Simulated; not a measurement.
# Ag6S8P2, r2SCAN: a self-consistent calculation at fixed positions

Program: an electronic-structure code (development build), plane waves with its own PAW datasets. The cell is disordered. It was generated, and needn't be a real material.

## Input

Lengths are in Å, energies in eV and positions fractional. Keys for the starting density, mixing and convergence are left out.

```yaml
crystal:
  lattice:
    - [6.194271, 4.731169, 0.555922]
    - [-1.850945, 6.495435, -0.038487]
    - [1.797475, -0.548034, 7.681076]
  atoms:
    - { symbol: Ag, position: [0.742361, 0.206221, 0.300823] }
    - { symbol: Ag, position: [0.993177, 0.088487, 0.706268] }
    - { symbol: Ag, position: [0.964638, 0.512991, 0.125705] }
    - { symbol: Ag, position: [0.682283, 0.88187, 0.754114] }
    - { symbol: Ag, position: [0.290182, 0.493564, 0.439057] }
    - { symbol: Ag, position: [0.527773, 0.39549, 0.717771] }
    - { symbol: S, position: [0.304562, 0.610853, 0.088111] }
    - { symbol: S, position: [0.91754, 0.448964, 0.525075] }
    - { symbol: S, position: [0.45426, 0.191052, 0.092805] }
    - { symbol: S, position: [0.582379, 0.659096, 0.470707] }
    - { symbol: S, position: [0.681176, 0.395515, 0.008644] }
    - { symbol: S, position: [0.463712, 0.067076, 0.496185] }
    - { symbol: S, position: [0.004033, 0.840163, 0.371801] }
    - { symbol: S, position: [0.280276, 0.179517, 0.841477] }
    - { symbol: P, position: [0.179616, 0.099533, 0.285669] }
    - { symbol: P, position: [0.542269, 0.807699, 0.180201] }
kpoints:
  mp_grid: { grid: [3, 3, 3], shift: [0.5, 0.0, 0.0] }
magnetization:
  spin_polarized: false
scf:
  occupations: { method: cold, width: 0.0297 }
  lower_state_search: "off"
hamiltonian:
  pseudopotentials: { kind: paw }
  xc: r2scan
basis:
  ecutwfc: 500
```

## Result

- Free energy: -54378.4250 eV per cell, -3398.6516 eV per atom (its zero depends on the PAW datasets)
- Energy extrapolated to zero smearing: -54378.4249 eV per cell
- Valence electrons: 172
- k-points at the start of the run: 14
- Spin: not polarised

Electrons near each atom are the smooth valence density's integral over a sphere (radii in Å: Ag 1.40, S 1.32, P 1.39). The spheres may overlap, only waves up to 11 Å⁻¹ are summed, and the values aren't ionic charges.

| Atom | Electrons |
|---|---|
| Ag 1 | 17.84 |
| Ag 2 | 17.78 |
| Ag 3 | 17.79 |
| Ag 4 | 17.78 |
| Ag 5 | 17.84 |
| Ag 6 | 17.83 |
| S 7 | 5.03 |
| S 8 | 5.06 |
| S 9 | 5.08 |
| S 10 | 5.08 |
| S 11 | 5.12 |
| S 12 | 5.08 |
| S 13 | 5.08 |
| S 14 | 5.02 |
| P 15 | 3.95 |
| P 16 | 4.02 |

Long-wave Fourier components of the smooth valence density, as the integral over the cell of the density times exp(-iG·r), in electrons:

| h k l | d, Å | Re | Im |
|---|---|---|---|
| 0 0 1 | 7.527 | -18.8 | 2.62 |
| 1 0 0 | 6.990 | -6.89 | 18.5 |
| 0 1 0 | 6.120 | -15.3 | -26.4 |
| 1 0 1 | 6.024 | -1.78 | -7.43 |
| 1 1 0 | 5.951 | 9.88 | 18.2 |
| 0 1 -1 | 5.396 | -2.00 | -19.4 |
| 1 1 1 | 4.696 | -15.0 | -7.02 |
| 1 1 -1 | 4.641 | -22.6 | -15.1 |
| 1 0 -1 | 4.532 | 13.2 | 19.4 |
| 0 1 1 | 4.289 | -2.07 | 25.8 |
| 1 -1 1 | 3.978 | -19.3 | 30.1 |
| 1 -1 0 | 3.889 | 3.55 | 15.5 |
| 1 0 2 | 3.781 | 4.87 | -42.9 |
| 0 0 2 | 3.764 | -30.3 | -8.67 |

This state isn't known to be the ground state.
